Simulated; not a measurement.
# Ge2ThRu2, PBE: a self-consistent calculation at fixed positions

Program: an electronic-structure code (development build), plane waves with its own PAW datasets. The cell matches entry 1539361 of the Crystallography Open Database, at 1.020 times its volume per atom.

## Input

Lengths are in Å, energies in eV and positions fractional. Keys for the starting density, mixing and convergence are left out.

```yaml
crystal:
  lattice:
    - [0.0, 4.292102, 0.0]
    - [4.292102, 0.0, 0.0]
    - [2.146051, 2.146051, -5.003762]
  atoms:
    - { symbol: Ge, position: [0.375, 0.375, 0.25] }
    - { symbol: Ge, position: [0.625, 0.625, 0.75] }
    - { symbol: Th, position: [0.0, 0.0, 0.0] }
    - { symbol: Ru, position: [0.75, 0.25, 0.5] }
    - { symbol: Ru, position: [0.25, 0.75, 0.5] }
kpoints:
  mp_grid: { grid: [5, 5, 4], shift: [0.0, 0.0, 0.5] }
magnetization:
  spin_polarized: false
scf:
  occupations: { method: fermi_dirac }
  lower_state_search: "off"
hamiltonian:
  pseudopotentials: { kind: paw }
  xc: pbe
basis:
  ecutwfc: 420
```

## Result

- Free energy: -33584.3932 eV per cell, -6716.8786 eV per atom (its zero depends on the PAW datasets)
- Energy extrapolated to zero smearing: -33584.3488 eV per cell
- Valence electrons: 72
- k-points at the start of the run: 30
- Spin: not polarised

Electrons near each atom are the smooth valence density's integral over a sphere (radii in Å: Ge 1.40, Th 1.40, Ru 1.40). The spheres may overlap, only waves up to 11 Å⁻¹ are summed, and the values aren't ionic charges.

| Atom | Electrons |
|---|---|
| Ge 1 | 13.45 |
| Ge 2 | 13.45 |
| Th 3 | 8.48 |
| Ru 4 | 15.34 |
| Ru 5 | 15.34 |

Long-wave Fourier components of the smooth valence density, as its integral over the cell times exp(-iG·r), in electrons:

| h k l | d, Å | Re | Im |
|---|---|---|---|
| 0 0 1 | 5.004 | -18.8 | 0.00 |
| 0 1 0 | 3.945 | -9.67 | 0.00 |
| 0 1 1 | 3.945 | -9.68 | 0.00 |
| 1 0 0 | 3.945 | -9.67 | 0.00 |
| 1 0 1 | 3.945 | -9.68 | 0.00 |
| 1 1 1 | 3.035 | 3.74 | 0.00 |
| 1 -1 0 | 3.035 | 3.74 | 0.00 |
| 0 1 2 | 2.634 | 15.4 | 0.00 |
| 0 1 -1 | 2.634 | 15.4 | 0.00 |
| 1 0 2 | 2.634 | 15.4 | 0.00 |
| 1 0 -1 | 2.634 | 15.4 | 0.00 |
| 1 1 0 | 2.595 | 19.3 | 0.00 |
| 1 1 2 | 2.595 | 19.3 | 0.00 |
| 1 -1 1 | 2.595 | 19.3 | 0.00 |

This state isn't known to be the ground state.
